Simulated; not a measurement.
# Os4, PBE: a self-consistent calculation at fixed positions

Program: an electronic-structure code (development build), plane waves with its own PAW datasets. The cell is a known structure type with other elements put in, then strained and with its atoms displaced. It was generated, and needn't be a real material.

## Input

Lengths are in Å, energies in eV and positions fractional. Keys for the starting density, mixing and convergence are left out.

```yaml
crystal:
  lattice:
    - [-1.780817, 3.730824, 1.98]
    - [1.839987, -1.836311, 3.960969]
    - [1.951789, 1.950341, 0.001114]
  atoms:
    - { symbol: Os, position: [0.979422, 0.981588, 0.999278], spin: 2, spin_axis: [-0.31045, 0.90375, 0.2947] }
    - { symbol: Os, position: [0.018949, 0.513087, 0.512962], spin: 2, spin_axis: [-0.44516, -0.64524, 0.62089] }
    - { symbol: Os, position: [0.501866, 0.739098, 0.707107], spin: 2, spin_axis: [-0.91178, 0.38866, -0.13264] }
    - { symbol: Os, position: [0.519298, 0.266717, 0.24454], spin: 2, spin_axis: [-0.95293, -0.04615, 0.29966] }
kpoints:
  mp_grid: { grid: [4, 4, 7], shift: [0.0, 0.0, 0.5] }
magnetization:
  noncollinear: true
  spin_orbit: false
scf:
  occupations: { method: fermi_dirac, width: 0.015 }
hamiltonian:
  pseudopotentials: { kind: paw }
  xc: pbe
basis:
  ecutwfc: 420
```

## Result

- Free energy: -45536.9903 eV per cell, -11384.2476 eV per atom (its zero depends on the PAW datasets)
- Energy extrapolated to zero smearing: -45536.9893 eV per cell
- Valence electrons: 64
- k-points at the start of the run: 112
- Spin: spinor wavefunctions, with every site's spin moment under 0.01 μB

Electrons near each atom are the smooth valence density's integral over a sphere (radii in Å: Os 1.40). The spheres may overlap, only waves up to 11 Å⁻¹ are summed, and the values aren't ionic charges.

| Atom | Electrons |
|---|---|
| Os 1 | 15.16 |
| Os 2 | 15.26 |
| Os 3 | 15.28 |
| Os 4 | 15.15 |

Long-wave Fourier components of the smooth valence density, as its integral over the cell times exp(-iG·r), in electrons:

| h k l | d, Å | Re | Im |
|---|---|---|---|
| 0 1 0 | 4.709 | -2.22 | 2.52 |
| 1 0 0 | 4.345 | -0.10 | 1.73 |
| 1 -1 0 | 3.385 | 0.67 | 0.47 |
| 1 1 0 | 3.030 | 2.51 | 3.86 |
| 0 0 1 | 2.630 | -1.81 | 0.40 |
| 1 0 1 | 2.630 | 2.76 | 2.84 |
| 0 2 0 | 2.354 | -0.07 | 0.93 |
| 0 1 1 | 2.331 | 0.26 | -2.04 |
| 1 -1 1 | 2.328 | 0.07 | -2.02 |
| 1 1 1 | 2.265 | 24.2 | 0.61 |
| 0 1 -1 | 2.263 | 24.8 | -1.43 |
| 1 -2 0 | 2.173 | 23.3 | -0.68 |
| 2 0 0 | 2.172 | 22.8 | -1.43 |
| 2 -1 0 | 2.061 | 0.22 | 1.54 |

This state isn't known to be the ground state.
